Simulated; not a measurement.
# Rh4Y2, PBE: a self-consistent calculation at fixed positions

Program: an electronic-structure code (development build), plane waves with its own PAW datasets. The cell matches entry 1523667 of the Crystallography Open Database, at 1.034 times its volume per atom.

## Input

Lengths are in Å, energies in eV and positions fractional. Keys for the starting density, mixing and convergence are left out.

```yaml
crystal:
  lattice:
    - [0.0, 3.79060844, 3.79060844]
    - [3.79060844, 0.0, 3.79060844]
    - [3.79060844, 3.79060844, 0.0]
  atoms:
    - { symbol: Rh, position: [0.625, 0.625, 0.625], spin: 1, spin_axis: [-0.06226, 0.62637, -0.77703] }
    - { symbol: Rh, position: [0.125, 0.625, 0.625], spin: 1, spin_axis: [0.85429, 0.31498, 0.4135] }
    - { symbol: Rh, position: [0.625, 0.625, 0.125], spin: 1, spin_axis: [-0.96841, -0.15791, 0.19299] }
    - { symbol: Rh, position: [0.625, 0.125, 0.625], spin: 1, spin_axis: [-0.93472, 0.17999, 0.30643] }
    - { symbol: "Y", position: [0.0, 0.0, 0.0] }
    - { symbol: "Y", position: [0.25, 0.25, 0.25] }
kpoints:
  mp_grid: { grid: [4, 4, 4], shift: [0.0, 0.0, 0.0] }
magnetization:
  noncollinear: true
  spin_orbit: false
scf:
  occupations: { method: fermi_dirac }
hamiltonian:
  pseudopotentials: { kind: paw }
  xc: pbe
basis:
  ecutwfc: 420
```

## Result

- Free energy: -33313.2520 eV per cell, -5552.2087 eV per atom (its zero depends on the PAW datasets)
- Energy extrapolated to zero smearing: -33313.1736 eV per cell
- Valence electrons: 90
- k-points at the start of the run: 36
- Spin: spinor wavefunctions, with every site's spin moment under 0.01 μB

Electrons near each atom are the smooth valence density's integral over a sphere (radii in Å: Rh 1.40, Y 1.40). The spheres may overlap, only waves up to 11 Å⁻¹ are summed, and the values aren't ionic charges.

| Atom | Electrons |
|---|---|
| Rh 1 | 16.33 |
| Rh 2 | 16.33 |
| Rh 3 | 16.33 |
| Rh 4 | 16.33 |
| Y 5 | 8.93 |
| Y 6 | 8.93 |

Long-wave Fourier components of the smooth valence density, as its integral over the cell times exp(-iG·r), in electrons:

| h k l | d, Å | Re | Im |
|---|---|---|---|
| 0 0 1 | 4.377 | -11.8 | 11.8 |
| 0 1 0 | 4.377 | -11.8 | 11.8 |
| 1 0 0 | 4.377 | -11.8 | 11.8 |
| 1 1 1 | 4.377 | -11.8 | -11.8 |
| 1 1 2 | 2.680 | 8.98 | 0.00 |
| 1 2 1 | 2.680 | 8.98 | 0.00 |
| 1 -1 0 | 2.680 | 8.98 | 0.00 |
| 2 1 1 | 2.680 | 8.98 | 0.00 |
| 0 1 -1 | 2.680 | 8.98 | 0.00 |
| 1 0 -1 | 2.680 | 8.98 | 0.00 |
| 0 2 1 | 2.286 | 15.0 | 15.0 |
| 1 2 0 | 2.286 | 15.0 | 15.0 |
| 1 -1 1 | 2.286 | 15.0 | -15.0 |
| 1 -1 -1 | 2.286 | 15.0 | 15.0 |

This state isn't known to be the ground state.
